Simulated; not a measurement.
# O8Se4, a composed functional: a self-consistent calculation at fixed positions

Program: an electronic-structure code (development build), plane waves with its own PAW datasets. The cell is strained, with displaced atoms. It was generated, and needn't be a real material.

## Input

Lengths are in Å, energies in eV and positions fractional. Keys for the starting density, mixing and convergence are left out.

```yaml
crystal:
  lattice:
    - [5.173937, -0.034677, -0.002311]
    - [-0.030562, 4.443077, -0.003529]
    - [-0.003431, -0.005945, 7.236003]
  atoms:
    - { symbol: O, position: [0.214235, 0.172303, 0.837723] }
    - { symbol: O, position: [0.7556, 0.853687, 0.338211] }
    - { symbol: O, position: [0.74728, 0.148481, 0.829922] }
    - { symbol: O, position: [0.258953, 0.87547, 0.355663] }
    - { symbol: O, position: [0.504506, 0.605127, 0.943455] }
    - { symbol: O, position: [0.519826, 0.373704, 0.466932] }
    - { symbol: O, position: [0.992432, 0.736317, 0.682067] }
    - { symbol: O, position: [0.016213, 0.254825, 0.167557] }
    - { symbol: Se, position: [0.497755, 0.250758, 0.007362] }
    - { symbol: Se, position: [0.513418, 0.734805, 0.491477] }
    - { symbol: Se, position: [0.010348, 0.129396, 0.375322] }
    - { symbol: Se, position: [0.99707, 0.852807, 0.875567] }
kpoints:
  mp_grid: { grid: [4, 4, 3], shift: [0.0, 0.0, 0.5] }
magnetization:
  spin_polarized: false
scf:
  occupations: { method: fermi_dirac }
  lower_state_search: "off"
hamiltonian:
  pseudopotentials: { kind: paw }
  xc: { exchange: r2scan, correlation: pbe }
basis:
  ecutwfc: 500
```

## Result

- Free energy: -26445.2374 eV per cell, -2203.7698 eV per atom (its zero depends on the PAW datasets)
- Energy extrapolated to zero smearing: -26445.2374 eV per cell
- Valence electrons: 112
- k-points at the start of the run: 26
- Spin: not polarised

Electrons near each atom are the smooth valence density's integral over a sphere (radii in Å: O 0.95, Se 1.40). The spheres may overlap, only waves up to 11 Å⁻¹ are summed, and the values aren't ionic charges.

| Atom | Electrons |
|---|---|
| O 1 | 5.70 |
| O 2 | 5.85 |
| O 3 | 5.69 |
| O 4 | 5.91 |
| O 5 | 5.78 |
| O 6 | 5.82 |
| O 7 | 6.05 |
| O 8 | 5.84 |
| Se 9 | 15.89 |
| Se 10 | 16.66 |
| Se 11 | 16.66 |
| Se 12 | 16.87 |

Long-wave Fourier components of the smooth valence density, as its integral over the cell times exp(-iG·r), in electrons:

| h k l | d, Å | Re | Im |
|---|---|---|---|
| 0 0 1 | 7.236 | -0.49 | 0.21 |
| 1 0 0 | 5.174 | 1.05 | 1.02 |
| 0 1 0 | 4.443 | 19.1 | -0.68 |
| 1 0 -1 | 4.210 | 2.46 | -2.74 |
| 1 0 1 | 4.207 | 0.04 | 0.65 |
| 0 1 -1 | 3.789 | 9.22 | -15.1 |
| 0 1 1 | 3.783 | -11.0 | -19.7 |
| 0 0 2 | 3.618 | 17.7 | 38.1 |
| 1 -1 0 | 3.393 | 25.3 | -1.32 |
| 1 1 0 | 3.348 | 19.4 | -0.38 |
| 1 -1 1 | 3.073 | 15.0 | -21.9 |
| 1 -1 -1 | 3.072 | -16.9 | -20.5 |
| 1 1 -1 | 3.041 | 17.4 | 23.3 |
| 1 1 1 | 3.037 | -19.2 | 25.1 |

This state isn't known to be the ground state.
